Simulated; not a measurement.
# N2SbTh2, B3LYP: a self-consistent calculation at fixed positions

Program: an electronic-structure code (development build), plane waves with its own PAW datasets. The cell matches entry 2106251 of the Crystallography Open Database, at 0.992 times its volume per atom.

## Input

Lengths are in Å, energies in eV and positions fractional. Keys for the starting density, mixing and convergence are left out.

```yaml
crystal:
  lattice:
    - [0.0, 4.038212, 0.0]
    - [4.038212, 0.0, 0.0]
    - [2.019106, 2.019106, -6.766922]
  atoms:
    - { symbol: "N", position: [0.25, 0.75, 0.5] }
    - { symbol: "N", position: [0.75, 0.25, 0.5] }
    - { symbol: Sb, position: [0.0, 0.0, 0.0] }
    - { symbol: Th, position: [0.344, 0.344, 0.312] }
    - { symbol: Th, position: [0.656, 0.656, 0.688] }
kpoints:
  mp_grid: { grid: [3, 3, 2], shift: [0, 0, 0] }
magnetization:
  spin_polarized: false
scf:
  occupations: { method: fermi_dirac }
hamiltonian:
  pseudopotentials: { kind: paw }
  xc: b3lyp
basis:
  ecutwfc: 420
```

## Result

The hybrid ran on the mesh above. Its free energy and density were then corrected to a 5×5×3 mesh, by adding the change that a BLYP run showed between the two meshes.

- Free energy: -33771.8667 eV per cell, -6754.3733 eV per atom (its zero depends on the PAW datasets)
- Valence electrons: 49
- k-points at the start of the run: 8
- Spin: not polarised

Electrons near each atom are the smooth valence density's integral over a sphere (radii in Å: N 1.02, Sb 1.40, Th 1.40). The spheres may overlap, only waves up to 11 Å⁻¹ are summed, and the values aren't ionic charges.

| Atom | Electrons |
|---|---|
| N 1 | 4.99 |
| N 2 | 4.99 |
| Sb 3 | 13.19 |
| Th 4 | 8.59 |
| Th 5 | 8.59 |

Long-wave Fourier components of the smooth valence density, as its integral over the cell times exp(-iG·r), in electrons:

| h k l | d, Å | Re | Im |
|---|---|---|---|
| 0 0 1 | 6.767 | -3.39 | 0.00 |
| 0 1 0 | 3.870 | 4.35 | 0.00 |
| 0 1 1 | 3.870 | 4.35 | 0.00 |
| 1 0 0 | 3.870 | 4.35 | 0.00 |
| 1 0 1 | 3.870 | 4.35 | 0.00 |
| 0 0 2 | 3.384 | 10.8 | 0.00 |
| 0 1 2 | 3.009 | 16.5 | 0.00 |
| 0 1 -1 | 3.009 | 16.5 | 0.00 |
| 1 0 2 | 3.009 | 16.5 | 0.00 |
| 1 0 -1 | 3.009 | 16.5 | 0.00 |
| 1 1 1 | 2.855 | 8.60 | 0.00 |
| 1 -1 0 | 2.855 | 8.60 | 0.00 |
| 1 1 0 | 2.631 | 12.0 | 0.00 |
| 1 1 2 | 2.631 | 12.0 | 0.00 |

This state isn't known to be the ground state.
